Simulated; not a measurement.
# N6Na4K2B2, revPBE: a self-consistent calculation at fixed positions

Program: an electronic-structure code (development build), plane waves with its own PAW datasets. The cell is a known structure type with other elements put in, at an estimated volume, with no exact symmetry. It was generated, and needn't be a real material.

## Input

Lengths are in Å, energies in eV and positions fractional. Keys for the starting density, mixing and convergence are left out.

```yaml
crystal:
  lattice:
    - [5.81706881, 0.19257809, -0.08971497]
    - [0.17864218, 5.82493927, 0.01279638]
    - [-0.08271745, 0.01271921, 5.37935808]
  atoms:
    - { symbol: "N", position: [0.248233, 0.745177, 0.024669] }
    - { symbol: "N", position: [0.760087, 0.261678, 0.964091] }
    - { symbol: Na, position: [0.484448, 0.74935, 0.369615] }
    - { symbol: Na, position: [0.029943, 0.735124, 0.383389] }
    - { symbol: Na, position: [0.98279, 0.260184, 0.629809] }
    - { symbol: Na, position: [0.512179, 0.257029, 0.650254] }
    - { symbol: "N", position: [0.238129, 0.982128, 0.644799] }
    - { symbol: "N", position: [0.262927, 0.541393, 0.656642] }
    - { symbol: "N", position: [0.767835, 0.043132, 0.345163] }
    - { symbol: "N", position: [0.750084, 0.467287, 0.345736] }
    - { symbol: K, position: [0.767637, 0.737224, 0.931012] }
    - { symbol: K, position: [0.248407, 0.25066, 0.098309] }
    - { symbol: B, position: [0.254598, 0.738893, 0.777895] }
    - { symbol: B, position: [0.741224, 0.231728, 0.209119] }
kpoints:
  mp_grid: { grid: [3, 3, 4], shift: [0.5, 0.5, 0.5] }
magnetization:
  spin_polarized: false
scf:
  occupations: { method: fermi_dirac }
  lower_state_search: "off"
hamiltonian:
  pseudopotentials: { kind: paw }
  xc: revpbe
basis:
  ecutwfc: 420
```

## Result

- Free energy: -11654.7083 eV per cell, -832.4792 eV per atom (its zero depends on the PAW datasets)
- Energy extrapolated to zero smearing: -11654.5288 eV per cell
- Valence electrons: 90
- k-points at the start of the run: 18
- Spin: not polarised

Electrons near each atom are the smooth valence density's integral over a sphere (radii in Å: N 1.02, Na 1.40, K 1.40, B 1.15). The spheres may overlap, only waves up to 11 Å⁻¹ are summed, and the values aren't ionic charges.

| Atom | Electrons |
|---|---|
| N 1 | 4.96 |
| N 2 | 4.97 |
| Na 3 | 8.64 |
| Na 4 | 8.70 |
| Na 5 | 8.76 |
| Na 6 | 8.71 |
| N 7 | 4.74 |
| N 8 | 5.05 |
| N 9 | 5.00 |
| N 10 | 4.74 |
| K 11 | 7.91 |
| K 12 | 7.89 |
| B 13 | 5.09 |
| B 14 | 5.10 |

Long-wave Fourier components of the smooth valence density, as its integral over the cell times exp(-iG·r), in electrons:

| h k l | d, Å | Re | Im |
|---|---|---|---|
| 0 1 0 | 5.816 | -2.61 | -0.51 |
| 1 0 0 | 5.806 | 1.43 | -0.91 |
| 0 0 1 | 5.377 | -9.71 | 0.21 |
| 1 1 0 | 4.247 | 6.83 | -0.22 |
| 1 0 -1 | 4.008 | -7.34 | 1.64 |
| 1 -1 0 | 3.984 | -6.18 | -0.58 |
| 0 1 1 | 3.960 | 10.7 | -1.20 |
| 0 1 -1 | 3.936 | -10.9 | 0.37 |
| 1 0 1 | 3.886 | 6.38 | 1.26 |
| 1 1 -1 | 3.363 | -4.61 | -0.46 |
| 1 1 1 | 3.304 | -6.35 | 1.42 |
| 1 -1 -1 | 3.241 | 3.74 | -0.96 |
| 1 -1 1 | 3.163 | 6.80 | -0.99 |
| 0 2 0 | 2.908 | -32.9 | -2.14 |

This state isn't known to be the ground state.
